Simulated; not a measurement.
# Tl8Se16Ga8, PBE: a self-consistent calculation at fixed positions

Program: an electronic-structure code (development build), plane waves with its own PAW datasets. The cell is a crystal's, with a point defect. It was generated, and needn't be a real material. It carries a charge of +2 e.

## Input

Lengths are in Å, energies in eV and positions fractional. Keys for the starting density, mixing and convergence are left out.

```yaml
crystal:
  lattice:
    - [-8.344954, -0.138271, 6.464811]
    - [8.156216, -7.551674, 6.401478]
    - [4.276479, 4.034309, 3.276162]
  atoms:
    - { symbol: Tl, position: [0.120604, 0.557448, 0.12166] }
    - { symbol: Tl, position: [0.127793, 0.065771, 0.125924] }
    - { symbol: Tl, position: [0.625223, 0.810167, 0.628172] }
    - { symbol: Tl, position: [0.624078, 0.315135, 0.632437] }
    - { symbol: Tl, position: [0.377116, 0.688552, 0.37704] }
    - { symbol: Tl, position: [0.376108, 0.188204, 0.368266] }
    - { symbol: Tl, position: [0.87504, 0.937047, 0.877173] }
    - { symbol: Tl, position: [0.877926, 0.436163, 0.869669] }
    - { symbol: Se, position: [0.128774, 0.313207, 0.629887] }
    - { symbol: Ga, position: [0.124386, 0.812776, 0.626039] }
    - { symbol: Ga, position: [0.625233, 0.060753, 0.120956] }
    - { symbol: Ga, position: [0.626272, 0.565183, 0.128509] }
    - { symbol: Ga, position: [0.380481, 0.441029, 0.87766] }
    - { symbol: Ga, position: [0.377165, 0.941086, 0.871509] }
    - { symbol: Ga, position: [0.878242, 0.182459, 0.372081] }
    - { symbol: Ga, position: [0.87174, 0.686419, 0.372078] }
    - { symbol: Ga, position: [0.417825, 0.462413, 0.227928] }
    - { symbol: Se, position: [0.420763, 0.957512, 0.237975] }
    - { symbol: Se, position: [0.915397, 0.209925, 0.734787] }
    - { symbol: Se, position: [0.918435, 0.711212, 0.736163] }
    - { symbol: Se, position: [0.331083, 0.757639, 0.831512] }
    - { symbol: Se, position: [0.325358, 0.254524, 0.831979] }
    - { symbol: Se, position: [0.827831, 0.011133, 0.322649] }
    - { symbol: Se, position: [0.827445, 0.506171, 0.326099] }
    - { symbol: Se, position: [0.07446, 0.289173, 0.257795] }
    - { symbol: Se, position: [0.080002, 0.787559, 0.271382] }
    - { symbol: Se, position: [0.580459, 0.037888, 0.764092] }
    - { symbol: Se, position: [0.571563, 0.53469, 0.768642] }
    - { symbol: Se, position: [0.176243, 0.491775, 0.674523] }
    - { symbol: Se, position: [0.170934, 0.994593, 0.672151] }
    - { symbol: Se, position: [0.672434, 0.747384, 0.162654] }
    - { symbol: Se, position: [0.668615, 0.239566, 0.181987] }
kpoints:
  mp_grid: { grid: [2, 2, 3], shift: [0.5, 0.0, 0.0] }
magnetization:
  spin_polarized: false
scf:
  occupations: { method: cold, width: 0.0172 }
  lower_state_search: "off"
hamiltonian:
  pseudopotentials: { kind: paw }
  xc: pbe
total_charge: 2
basis:
  ecutwfc: 420
```

## Result

- Free energy: -209349.4129 eV per cell, -6542.1692 eV per atom (its zero depends on the PAW datasets)
- Energy extrapolated to zero smearing: -209349.4129 eV per cell
- Valence electrons: 462
- k-points at the start of the run: 6
- Spin: not polarised

Electrons near each atom are the smooth valence density's integral over a sphere (radii in Å: Tl 1.40, Se 1.40, Ga 1.40). The spheres may overlap, only waves up to 11 Å⁻¹ are summed, and the values aren't ionic charges.

| Atom | Electrons |
|---|---|
| Tl 1 | 11.11 |
| Tl 2 | 11.12 |
| Tl 3 | 11.12 |
| Tl 4 | 11.11 |
| Tl 5 | 11.11 |
| Tl 6 | 11.11 |
| Tl 7 | 11.12 |
| Tl 8 | 11.13 |
| Se 9 | 15.03 |
| Ga 10 | 12.14 |
| Ga 11 | 12.18 |
| Ga 12 | 12.19 |
| Ga 13 | 12.31 |
| Ga 14 | 12.16 |
| Ga 15 | 12.24 |
| Ga 16 | 12.15 |
| Ga 17 | 11.82 |
| Se 18 | 14.99 |
| Se 19 | 14.94 |
| Se 20 | 14.99 |
| Se 21 | 15.01 |
| Se 22 | 15.02 |
| Se 23 | 15.10 |
| Se 24 | 15.03 |
| Se 25 | 14.98 |
| Se 26 | 14.99 |
| Se 27 | 15.00 |
| Se 28 | 15.01 |
| Se 29 | 15.03 |
| Se 30 | 15.02 |
| Se 31 | 15.03 |
| Se 32 | 15.02 |

Long-wave Fourier components of the smooth valence density, as the integral over the cell of the density times exp(-iG·r), in electrons:

| h k l | d, Å | Re | Im |
|---|---|---|---|
| 0 1 0 | 12.146 | 2.52 | -2.45 |
| 1 0 0 | 10.221 | 3.12 | -0.15 |
| 1 -1 0 | 8.403 | -0.75 | 4.45 |
| 1 1 0 | 7.344 | -4.95 | -2.98 |
| 0 1 1 | 6.354 | 2.01 | -3.19 |
| 0 0 1 | 6.343 | 1.33 | 4.75 |
| 1 -1 -1 | 6.085 | 3.40 | -3.48 |
| 0 2 0 | 6.073 | -2.93 | -0.14 |
| 1 0 -1 | 5.843 | -80.0 | 3.58 |
| 1 -2 0 | 5.564 | -75.7 | 0.22 |
| 0 2 1 | 5.114 | -2.90 | 1.26 |
| 1 -2 -1 | 5.111 | 0.08 | 3.38 |
| 2 0 0 | 5.111 | -1.59 | -2.74 |
| 0 1 -1 | 5.096 | -1.79 | 5.08 |

This state isn't known to be the ground state.
